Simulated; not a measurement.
# Ti16Cd16, PBEsol: a self-consistent calculation at fixed positions

Program: an electronic-structure code (development build), plane waves with its own PAW datasets. The cell is strained, with displaced atoms. It was generated, and needn't be a real material.

## Input

Lengths are in Å, energies in eV and positions fractional. Keys for the starting density, mixing and convergence are left out.

```yaml
crystal:
  lattice:
    - [2.773185, 0.121369, -8.944872]
    - [-0.006199, 5.768212, -0.080736]
    - [11.920698, -0.012398, 0.268526]
  atoms:
    - { symbol: Ti, position: [0.393707, 0.2655, 0.652754] }
    - { symbol: Ti, position: [0.392596, 0.749042, 0.650917] }
    - { symbol: Ti, position: [0.387978, 0.255119, 0.906728] }
    - { symbol: Ti, position: [0.402746, 0.749506, 0.899661] }
    - { symbol: Ti, position: [0.395353, 0.245059, 0.149138] }
    - { symbol: Ti, position: [0.389972, 0.748478, 0.151972] }
    - { symbol: Ti, position: [0.400127, 0.251164, 0.403768] }
    - { symbol: Ti, position: [0.388024, 0.750857, 0.402786] }
    - { symbol: Ti, position: [0.618082, 0.003886, 0.470718] }
    - { symbol: Ti, position: [0.608108, 0.509487, 0.4667] }
    - { symbol: Ti, position: [0.607058, 0.997262, 0.718957] }
    - { symbol: Ti, position: [0.607486, 0.497707, 0.725544] }
    - { symbol: Ti, position: [0.609956, 0.993818, 0.970514] }
    - { symbol: Ti, position: [0.6055, 0.505282, 0.974302] }
    - { symbol: Ti, position: [0.617737, 0.991446, 0.213394] }
    - { symbol: Ti, position: [0.600172, 0.502021, 0.22505] }
    - { symbol: Cd, position: [0.865854, 0.2498, 0.286305] }
    - { symbol: Cd, position: [0.871222, 0.748114, 0.278592] }
    - { symbol: Cd, position: [0.863374, 0.252671, 0.53998] }
    - { symbol: Cd, position: [0.874987, 0.738921, 0.531626] }
    - { symbol: Cd, position: [0.864957, 0.242718, 0.780372] }
    - { symbol: Cd, position: [0.879335, 0.762571, 0.777644] }
    - { symbol: Cd, position: [0.877741, 0.269044, 0.030032] }
    - { symbol: Cd, position: [0.858633, 0.748169, 0.032792] }
    - { symbol: Cd, position: [0.13313, 0.995152, 0.08878] }
    - { symbol: Cd, position: [0.133193, 0.496317, 0.086511] }
    - { symbol: Cd, position: [0.1323, 0.996609, 0.342262] }
    - { symbol: Cd, position: [0.129939, 0.50506, 0.343119] }
    - { symbol: Cd, position: [0.127173, 0.001472, 0.593832] }
    - { symbol: Cd, position: [0.122274, 0.499257, 0.592483] }
    - { symbol: Cd, position: [0.125844, 0.994869, 0.848845] }
    - { symbol: Cd, position: [0.133863, 0.493779, 0.845797] }
kpoints:
  mp_grid: { grid: [2, 3, 2], shift: [0.0, 0.0, 0.5] }
magnetization:
  spin_polarized: false
scf:
  occupations: { method: cold, width: 0.0163 }
  lower_state_search: "off"
hamiltonian:
  pseudopotentials: { kind: paw }
  xc: pbesol
basis:
  ecutwfc: 420
```

## Result

- Free energy: -170528.8234 eV per cell, -5329.0257 eV per atom (its zero depends on the PAW datasets)
- Energy extrapolated to zero smearing: -170528.8235 eV per cell
- Valence electrons: 512
- k-points at the start of the run: 6
- Spin: not polarised

Electrons near each atom are the smooth valence density's integral over a sphere (radii in Å: Ti 1.40, Cd 1.40). The spheres may overlap, only waves up to 11 Å⁻¹ are summed, and the values aren't ionic charges.

| Atom | Electrons |
|---|---|
| Ti 1 | 10.82 |
| Ti 2 | 10.82 |
| Ti 3 | 10.83 |
| Ti 4 | 10.89 |
| Ti 5 | 10.84 |
| Ti 6 | 10.85 |
| Ti 7 | 10.83 |
| Ti 8 | 10.82 |
| Ti 9 | 10.81 |
| Ti 10 | 10.86 |
| Ti 11 | 10.84 |
| Ti 12 | 10.85 |
| Ti 13 | 10.86 |
| Ti 14 | 10.87 |
| Ti 15 | 10.81 |
| Ti 16 | 10.88 |
| Cd 17 | 18.81 |
| Cd 18 | 18.83 |
| Cd 19 | 18.85 |
| Cd 20 | 18.84 |
| Cd 21 | 18.84 |
| Cd 22 | 18.83 |
| Cd 23 | 18.82 |
| Cd 24 | 18.86 |
| Cd 25 | 18.83 |
| Cd 26 | 18.84 |
| Cd 27 | 18.81 |
| Cd 28 | 18.81 |
| Cd 29 | 18.82 |
| Cd 30 | 18.83 |
| Cd 31 | 18.82 |
| Cd 32 | 18.83 |

Long-wave Fourier components of the smooth valence density, as its integral over the cell times exp(-iG·r), in electrons:

| h k l | d, Å | Re | Im |
|---|---|---|---|
| 0 0 1 | 11.465 | 1.74 | 1.39 |
| 1 0 0 | 9.002 | 67.6 | 1.78 |
| 1 0 1 | 8.269 | -1.82 | -0.22 |
| 1 0 -1 | 6.291 | -1.01 | -5.14 |
| 0 1 0 | 5.766 | -3.07 | 2.64 |
| 0 0 2 | 5.733 | 3.74 | -0.97 |
| 1 0 2 | 5.579 | 3.78 | -3.56 |
| 0 1 -1 | 5.172 | -2.22 | -1.25 |
| 0 1 1 | 5.131 | 3.42 | 1.63 |
| 1 1 0 | 4.918 | 1.48 | 1.23 |
| 1 -1 0 | 4.796 | 0.49 | 0.82 |
| 1 1 1 | 4.771 | -5.61 | -0.17 |
| 1 -1 1 | 4.690 | 0.83 | 3.71 |
| 2 0 1 | 4.646 | -2.37 | 2.49 |

This state isn't known to be the ground state.
